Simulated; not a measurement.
# Ru8B2Er2, PBE: a self-consistent calculation at fixed positions

Program: an electronic-structure code (development build), plane waves with its own PAW datasets. The cell is a known structure type with other elements put in, then strained and with its atoms displaced. It was generated, and needn't be a real material.

## Input

Lengths are in Å, energies in eV and positions fractional. Keys for the starting density, mixing and convergence are left out.

```yaml
crystal:
  lattice:
    - [4.771186, 0.046617, -0.084665]
    - [-2.345222, 4.50728, -0.060463]
    - [-0.117262, -0.164398, 7.19606]
  atoms:
    - { symbol: Ru, position: [0.340722, 0.657364, 0.994938] }
    - { symbol: Ru, position: [0.662643, 0.33614, 0.995419] }
    - { symbol: B, position: [0.330352, 0.659872, 0.510637] }
    - { symbol: B, position: [0.678325, 0.335722, 0.502613] }
    - { symbol: Ru, position: [0.491496, 0.977737, 0.282828] }
    - { symbol: Ru, position: [0.489951, 0.498667, 0.290258] }
    - { symbol: Ru, position: [0.989001, 0.4991, 0.277545] }
    - { symbol: Ru, position: [0.999913, 0.502123, 0.711842] }
    - { symbol: Ru, position: [0.469306, 0.485724, 0.709987] }
    - { symbol: Ru, position: [0.512569, 0.9852, 0.71964] }
    - { symbol: Er, position: [0.018471, 0.005287, 0.494966] }
    - { symbol: Er, position: [0.013603, 0.995685, 0.995788] }
kpoints:
  mp_grid: { grid: [4, 4, 3], shift: [0.0, 0.0, 0.5] }
magnetization:
  spin_polarized: false
scf:
  occupations: { method: fermi_dirac }
  lower_state_search: "off"
hamiltonian:
  pseudopotentials: { kind: paw }
  xc: pbe
basis:
  ecutwfc: 420
```

## Result

- Free energy: -71510.2994 eV per cell, -5959.1916 eV per atom (its zero depends on the PAW datasets)
- Energy extrapolated to zero smearing: -71509.7180 eV per cell
- Valence electrons: 178
- k-points at the start of the run: 26
- Spin: not polarised

Electrons near each atom are the smooth valence density's integral over a sphere (radii in Å: Ru 1.40, B 1.15, Er 1.40). The spheres may overlap, only waves up to 11 Å⁻¹ are summed, and the values aren't ionic charges.

| Atom | Electrons |
|---|---|
| Ru 1 | 15.78 |
| Ru 2 | 15.67 |
| B 3 | 3.69 |
| B 4 | 3.46 |
| Ru 5 | 15.75 |
| Ru 6 | 16.04 |
| Ru 7 | 15.97 |
| Ru 8 | 16.15 |
| Ru 9 | 16.23 |
| Ru 10 | 15.85 |
| Er 11 | 20.35 |
| Er 12 | 20.25 |

Long-wave Fourier components of the smooth valence density, as its integral over the cell times exp(-iG·r), in electrons:

| h k l | d, Å | Re | Im |
|---|---|---|---|
| 0 0 1 | 7.187 | 4.85 | 0.84 |
| 0 1 0 | 4.527 | -5.24 | 1.40 |
| 1 0 0 | 4.250 | -4.38 | -5.32 |
| 1 -1 0 | 4.189 | -2.27 | 1.16 |
| 0 1 -1 | 3.910 | -5.53 | 0.76 |
| 0 1 1 | 3.755 | -3.29 | 0.25 |
| 1 0 -1 | 3.743 | -5.74 | 1.62 |
| 1 -1 -1 | 3.633 | -2.43 | -0.84 |
| 1 -1 1 | 3.606 | -6.68 | -1.39 |
| 0 0 2 | 3.594 | -2.32 | 1.90 |
| 1 0 1 | 3.579 | -4.06 | 0.64 |
| 0 1 -2 | 2.878 | 33.6 | -4.11 |
| 1 0 -2 | 2.816 | 33.0 | -1.09 |
| 0 1 2 | 2.755 | 31.7 | 0.91 |

This state isn't known to be the ground state.
